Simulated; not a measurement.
# V3Cd, PBE with spin-orbit coupling: a self-consistent calculation at fixed positions

Program: an electronic-structure code (development build), plane waves with its own PAW datasets. The cell is a crystal's, with a point defect. It was generated, and needn't be a real material.

## Input

Lengths are in Å, energies in eV and positions fractional. Keys for the starting density, mixing and convergence are left out.

```yaml
crystal:
  lattice:
    - [4.940969, 0.075106, -0.06347]
    - [0.075106, 5.084764, -0.005636]
    - [-0.06347, -0.005636, 4.897596]
  atoms:
    - { symbol: V, position: [0.039219, 0.996862, 0.017866], spin: 2, spin_axis: [1.0, 0.0, 0.0] }
    - { symbol: V, position: [0.421612, 0.013521, 0.493082], spin: 2, spin_axis: [-0.5, 0.86602, 0.0] }
    - { symbol: Cd, position: [0.039709, 0.51438, 0.449509] }
    - { symbol: V, position: [0.519761, 0.522249, 0.044781], spin: 2, spin_axis: [-0.49999, -0.86603, 0.0] }
kpoints:
  mp_grid: { grid: [4, 4, 4], shift: [0.0, 0.0, 0.0] }
magnetization:
  noncollinear: true
  spin_orbit: true
scf:
  occupations: { method: fermi_dirac }
hamiltonian:
  pseudopotentials: { kind: paw_fr }
  xc: pbe
basis:
  ecutwfc: 420
```

## Result

- Free energy: -16987.8218 eV per cell, -4246.9554 eV per atom (its zero depends on the PAW datasets)
- Energy extrapolated to zero smearing: -16987.6731 eV per cell
- Valence electrons: 59
- k-points at the start of the run: 64
- Spin: spinor wavefunctions
- Total spin moment of the cell: about (0.3, -0.1, 0.2) μB

Electrons near each atom are the smooth valence density's integral over a sphere (radii in Å: V 1.40, Cd 1.40). The spheres may overlap, only waves up to 11 Å⁻¹ are summed, and the values aren't ionic charges. The spin moments are the program's own, under a smooth weight round each atom that overlaps its neighbours', so an atom can show some of a neighbour's spin and they needn't add up to the total.

| Atom | Electrons | Spin moment (x, y, z), μB |
|---|---|---|
| V 1 | 11.54 | 2.43, -0.29, 0.15 |
| V 2 | 11.56 | -1.02, -0.24, 2.21 |
| Cd 3 | 18.59 | -0.01, 0.00, 0.00 |
| V 4 | 11.52 | -1.22, 0.48, -2.15 |

Long-wave Fourier components of the smooth valence density, as its integral over the cell times exp(-iG·r), in electrons:

| h k l | d, Å | Re | Im |
|---|---|---|---|
| 0 1 0 | 5.083 | -6.15 | 2.37 |
| 1 0 0 | 4.938 | 6.76 | -10.7 |
| 0 0 1 | 4.896 | -5.89 | -10.0 |
| 1 1 0 | 3.596 | -4.63 | -3.27 |
| 0 1 -1 | 3.529 | 4.52 | -4.75 |
| 0 1 1 | 3.523 | 6.05 | 6.62 |
| 1 0 -1 | 3.523 | -4.23 | 9.22 |
| 1 -1 0 | 3.490 | -4.27 | -4.95 |
| 1 0 1 | 3.433 | -6.70 | 4.02 |
| 1 1 -1 | 2.926 | 34.2 | -5.92 |
| 1 1 1 | 2.871 | 34.6 | -3.63 |
| 1 -1 -1 | 2.865 | 34.0 | -0.75 |
| 1 -1 1 | 2.819 | 34.0 | 1.61 |
| 0 2 0 | 2.542 | 33.2 | -5.08 |

This state isn't known to be the ground state.
